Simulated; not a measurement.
# Zn2Ge4, revPBE: a self-consistent calculation at fixed positions

Program: an electronic-structure code (development build), plane waves with its own PAW datasets. The cell is a known structure type with other elements put in, then strained and with its atoms displaced. It was generated, and needn't be a real material.

## Input

Lengths are in Å, energies in eV and positions fractional. Keys for the starting density, mixing and convergence are left out.

```yaml
crystal:
  lattice:
    - [5.748659, -0.02089, 0.018343]
    - [-0.012809, 3.492912, 0.008584]
    - [0.01604, 0.012242, 5.078673]
  atoms:
    - { symbol: Zn, position: [0.276288, 0.230672, 0.152177] }
    - { symbol: Zn, position: [0.743633, 0.710415, 0.84002] }
    - { symbol: Ge, position: [0.072259, 0.255781, 0.623312] }
    - { symbol: Ge, position: [0.423321, 0.269185, 0.611212] }
    - { symbol: Ge, position: [0.542575, 0.755891, 0.385617] }
    - { symbol: Ge, position: [0.923941, 0.778296, 0.367623] }
kpoints:
  mp_grid: { grid: [3, 5, 4], shift: [0.0, 0.0, 0.0] }
magnetization:
  spin_polarized: false
scf:
  occupations: { method: gaussian, width: 0.0107 }
  lower_state_search: "off"
hamiltonian:
  pseudopotentials: { kind: paw }
  xc: revpbe
basis:
  ecutwfc: 420
```

## Result

- Free energy: -23835.7694 eV per cell, -3972.6282 eV per atom (its zero depends on the PAW datasets)
- Energy extrapolated to zero smearing: -23835.7693 eV per cell
- Valence electrons: 80
- k-points at the start of the run: 31
- Spin: not polarised

Electrons near each atom are the smooth valence density's integral over a sphere (radii in Å: Zn 1.40, Ge 1.40). The spheres may overlap, only waves up to 11 Å⁻¹ are summed, and the values aren't ionic charges.

| Atom | Electrons |
|---|---|
| Zn 1 | 11.29 |
| Zn 2 | 11.21 |
| Ge 3 | 13.67 |
| Ge 4 | 13.97 |
| Ge 5 | 13.75 |
| Ge 6 | 13.45 |

Long-wave Fourier components of the smooth valence density, as its integral over the cell times exp(-iG·r), in electrons:

| h k l | d, Å | Re | Im |
|---|---|---|---|
| 1 0 0 | 5.748 | -2.95 | -2.06 |
| 0 0 1 | 5.079 | -23.4 | -0.37 |
| 1 0 1 | 3.818 | -2.71 | 2.79 |
| 1 0 -1 | 3.794 | 4.09 | 0.08 |
| 0 1 0 | 3.493 | -0.54 | -0.32 |
| 1 -1 0 | 2.995 | 33.8 | -1.50 |
| 1 1 0 | 2.975 | -30.1 | -1.49 |
| 0 1 1 | 2.885 | 11.6 | -4.83 |
| 2 0 0 | 2.874 | 8.91 | 5.26 |
| 0 1 -1 | 2.871 | -13.2 | 5.11 |
| 1 -1 -1 | 2.581 | -2.43 | -4.82 |
| 1 -1 1 | 2.579 | -4.23 | -3.32 |
| 1 1 1 | 2.576 | 3.74 | -2.27 |
| 1 1 -1 | 2.559 | -2.12 | 0.11 |

This state isn't known to be the ground state.
